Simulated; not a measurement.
# InCs, LDA: a self-consistent calculation at fixed positions

Program: an electronic-structure code (development build), plane waves with its own PAW datasets. The system is an isolated atom, molecule or cluster in a periodic box.

## Input

Lengths are in Å, energies in eV and positions fractional. Keys for the starting density, mixing and convergence are left out.

```yaml
crystal:
  lattice:
    - [12.889776, 0.0, 0.0]
    - [0.0, 14.683528, 0.0]
    - [0.0, 0.0, 12.975087]
  atoms:
    - { symbol: In, position: [0.027818, 0.100059, 0.692592] }
    - { symbol: Cs, position: [0.107595, 0.893502, 0.903322] }
kpoints:
  mp_grid: { grid: [1, 1, 1], shift: [0.0, 0.0, 0.0] }
magnetization:
  spin_polarized: false
scf:
  occupations: { method: fermi_dirac }
  lower_state_search: "off"
hamiltonian:
  pseudopotentials: { kind: paw }
  xc: lda
basis:
  ecutwfc: 420
```

## Result

- Free energy: -10958.9872 eV per cell, -5479.4936 eV per atom (its zero depends on the PAW datasets)
- Energy extrapolated to zero smearing: -10958.8583 eV per cell
- Valence electrons: 22
- k-points at the start of the run: 1
- Spin: not polarised

Electrons near each atom are the smooth valence density's integral over a sphere (radii in Å: In 1.40, Cs 1.40). The spheres may overlap, only waves up to 11 Å⁻¹ are summed, and the values aren't ionic charges.

| Atom | Electrons |
|---|---|
| In 1 | 11.27 |
| Cs 2 | 6.65 |

Long-wave Fourier components of the smooth valence density, as its integral over the cell times exp(-iG·r), in electrons:

| h k l | d, Å | Re | Im |
|---|---|---|---|
| 0 1 0 | 14.684 | 16.9 | -2.39 |
| 0 0 1 | 12.975 | 2.22 | 16.6 |
| 1 0 0 | 12.890 | 18.9 | -7.31 |
| 0 1 1 | 9.723 | 5.52 | 19.3 |
| 0 1 -1 | 9.723 | -2.50 | -6.36 |
| 1 1 0 | 9.687 | 16.3 | -8.93 |
| 1 -1 0 | 9.687 | 12.8 | -2.16 |
| 1 0 1 | 9.145 | 5.37 | 11.5 |
| 1 0 -1 | 9.145 | -4.08 | -17.9 |
| 1 1 1 | 7.762 | 11.1 | 14.9 |
| 1 1 -1 | 7.762 | -4.95 | -8.91 |
| 1 -1 1 | 7.762 | -3.12 | 3.30 |
| 1 -1 -1 | 7.762 | -1.61 | -18.6 |
| 0 2 0 | 7.342 | 5.29 | -4.18 |

This state isn't known to be the ground state.
